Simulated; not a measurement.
# Pt2Sn2Hf2, a composed functional: a self-consistent calculation at fixed positions

Program: an electronic-structure code (development build), plane waves with its own PAW datasets. The cell is disordered. It was generated, and needn't be a real material.

## Input

Lengths are in Å, energies in eV and positions fractional. Keys for the starting density, mixing and convergence are left out.

```yaml
crystal:
  lattice:
    - [4.762958, -0.170647, 0.858427]
    - [-0.414462, 5.92342, -1.268904]
    - [0.390095, -0.081881, 4.606593]
  atoms:
    - { symbol: Pt, position: [0.389647, 0.9945, 0.341336] }
    - { symbol: Pt, position: [0.659484, 0.829864, 0.776521] }
    - { symbol: Sn, position: [0.130235, 0.058144, 0.929838] }
    - { symbol: Sn, position: [0.800523, 0.264205, 0.556905] }
    - { symbol: Hf, position: [0.375858, 0.472237, 0.398796] }
    - { symbol: Hf, position: [0.985955, 0.60558, 0.044823] }
kpoints:
  mp_grid: { grid: [4, 3, 4], shift: [0.5, 0.0, 0.5] }
magnetization:
  spin_polarized: false
scf:
  occupations: { method: gaussian, width: 0.0821 }
  lower_state_search: "off"
hamiltonian:
  pseudopotentials: { kind: paw }
  xc: { exchange: r2scan, correlation: pbesol }
basis:
  ecutwfc: 500
```

## Result

- Free energy: -68686.5100 eV per cell, -11447.7517 eV per atom (its zero depends on the PAW datasets)
- Energy extrapolated to zero smearing: -68686.4983 eV per cell
- Valence electrons: 116
- k-points at the start of the run: 24
- Spin: not polarised

Electrons near each atom are the smooth valence density's integral over a sphere (radii in Å: Pt 1.40, Sn 1.40, Hf 1.40). The spheres may overlap, only waves up to 11 Å⁻¹ are summed, and the values aren't ionic charges.

| Atom | Electrons |
|---|---|
| Pt 1 | 17.16 |
| Pt 2 | 17.03 |
| Sn 3 | 12.43 |
| Sn 4 | 12.39 |
| Hf 5 | 23.94 |
| Hf 6 | 23.88 |

Long-wave Fourier components of the smooth valence density, as the integral over the cell of the density times exp(-iG·r), in electrons:

| h k l | d, Å | Re | Im |
|---|---|---|---|
| 0 1 0 | 5.887 | -7.56 | 8.43 |
| 1 0 0 | 4.660 | -2.02 | -7.88 |
| 0 0 1 | 4.370 | -2.37 | -8.06 |
| 0 1 -1 | 3.912 | 8.55 | 7.53 |
| 1 -1 0 | 3.812 | -2.97 | -0.85 |
| 1 0 1 | 3.648 | 11.7 | 12.3 |
| 1 1 0 | 3.514 | -14.7 | 4.64 |
| 1 -1 1 | 3.491 | -17.0 | -11.7 |
| 0 1 1 | 3.210 | -0.93 | 33.4 |
| 0 2 0 | 2.943 | 23.2 | -4.82 |
| 1 0 -1 | 2.867 | 52.7 | -2.94 |
| 1 1 1 | 2.818 | -13.0 | -4.01 |
| 0 2 -1 | 2.711 | 4.18 | -0.48 |
| 1 1 -1 | 2.666 | -30.9 | -0.50 |

This state isn't known to be the ground state.
